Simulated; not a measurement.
# Te16Nb11, r2SCAN: a self-consistent calculation at fixed positions

Program: an electronic-structure code (development build), plane waves with its own PAW datasets. The cell is a crystal's, with a point defect. It was generated, and needn't be a real material.

## Input

Lengths are in Å, energies in eV and positions fractional. Keys for the starting density, mixing and convergence are left out.

```yaml
crystal:
  lattice:
    - [10.41853, 0.000452, -0.003086]
    - [-5.208873, 9.025821, -5.0e-06]
    - [-0.002109, -0.001222, 7.127216]
  atoms:
    - { symbol: Te, position: [0.33304, 0.271041, 0.124857] }
    - { symbol: Te, position: [0.337952, 0.26842, 0.624187] }
    - { symbol: Te, position: [0.060742, 0.341113, 0.391978] }
    - { symbol: Te, position: [0.05733, 0.339356, 0.880421] }
    - { symbol: Te, position: [0.728993, 0.059651, 0.118812] }
    - { symbol: Te, position: [0.713946, 0.06383, 0.620783] }
    - { symbol: Te, position: [0.65258, 0.721753, 0.358208] }
    - { symbol: Te, position: [0.653878, 0.732482, 0.881625] }
    - { symbol: Te, position: [0.928564, 0.653982, 0.12635] }
    - { symbol: Te, position: [0.938112, 0.66552, 0.63663] }
    - { symbol: Te, position: [0.267738, 0.930729, 0.368024] }
    - { symbol: Te, position: [0.276931, 0.934784, 0.874606] }
    - { symbol: Nb, position: [0.493068, 0.105311, 0.133038] }
    - { symbol: Nb, position: [0.483704, 0.104919, 0.621969] }
    - { symbol: Nb, position: [0.380535, 0.488995, 0.370596] }
    - { symbol: Nb, position: [0.90129, 0.385435, 0.111546] }
    - { symbol: Nb, position: [0.885832, 0.372219, 0.625852] }
    - { symbol: Nb, position: [0.518804, 0.899093, 0.372519] }
    - { symbol: Nb, position: [0.505967, 0.894502, 0.867484] }
    - { symbol: Nb, position: [0.61009, 0.510976, 0.112326] }
    - { symbol: Nb, position: [0.615249, 0.511211, 0.634174] }
    - { symbol: Nb, position: [0.113861, 0.630395, 0.386547] }
    - { symbol: Nb, position: [0.099435, 0.62027, 0.87151] }
    - { symbol: Te, position: [0.66966, 0.339088, 0.362548] }
    - { symbol: Te, position: [0.671444, 0.331997, 0.865566] }
    - { symbol: Te, position: [0.329399, 0.661084, 0.139247] }
    - { symbol: Te, position: [0.345645, 0.676614, 0.641211] }
kpoints:
  mp_grid: { grid: [2, 2, 3], shift: [0.0, 0.0, 0.5] }
magnetization:
  spin_polarized: false
scf:
  occupations: { method: fermi_dirac, width: 0.0127 }
  lower_state_search: "off"
hamiltonian:
  pseudopotentials: { kind: paw }
  xc: r2scan
basis:
  ecutwfc: 500
```

## Result

- Free energy: -162127.4129 eV per cell, -6004.7190 eV per atom (its zero depends on the PAW datasets)
- Energy extrapolated to zero smearing: -162127.4112 eV per cell
- Valence electrons: 399
- k-points at the start of the run: 8
- Spin: not polarised

Electrons near each atom are the smooth valence density's integral over a sphere (radii in Å: Te 1.40, Nb 1.40). The spheres may overlap, only waves up to 11 Å⁻¹ are summed, and the values aren't ionic charges.

| Atom | Electrons |
|---|---|
| Te 1 | 14.24 |
| Te 2 | 14.24 |
| Te 3 | 14.35 |
| Te 4 | 14.37 |
| Te 5 | 14.34 |
| Te 6 | 14.46 |
| Te 7 | 14.37 |
| Te 8 | 14.29 |
| Te 9 | 14.36 |
| Te 10 | 14.36 |
| Te 11 | 14.35 |
| Te 12 | 14.39 |
| Nb 13 | 11.50 |
| Nb 14 | 11.56 |
| Nb 15 | 11.49 |
| Nb 16 | 11.59 |
| Nb 17 | 11.57 |
| Nb 18 | 11.57 |
| Nb 19 | 11.64 |
| Nb 20 | 11.44 |
| Nb 21 | 11.33 |
| Nb 22 | 11.47 |
| Nb 23 | 11.55 |
| Te 24 | 14.43 |
| Te 25 | 14.48 |
| Te 26 | 14.40 |
| Te 27 | 14.41 |

Long-wave Fourier components of the smooth valence density, as its integral over the cell times exp(-iG·r), in electrons:

| h k l | d, Å | Re | Im |
|---|---|---|---|
| 0 1 0 | 9.026 | -46.9 | 2.26 |
| 1 0 0 | 9.024 | -53.7 | 8.13 |
| 1 -1 0 | 9.023 | -72.6 | -5.99 |
| 0 0 1 | 7.127 | -5.21 | -6.33 |
| 1 0 -1 | 5.595 | 11.9 | 1.59 |
| 0 1 -1 | 5.595 | 3.92 | -5.61 |
| 1 -1 -1 | 5.594 | -9.53 | 6.14 |
| 0 1 1 | 5.593 | 5.23 | 9.14 |
| 1 -1 1 | 5.592 | 2.17 | -13.4 |
| 1 0 1 | 5.591 | 0.70 | 14.3 |
| 1 1 0 | 5.211 | -36.1 | -10.8 |
| 1 -2 0 | 5.210 | -21.2 | 5.79 |
| 2 -1 0 | 5.209 | -31.9 | 4.51 |
| 0 2 0 | 4.513 | -19.6 | -0.45 |

This state isn't known to be the ground state.
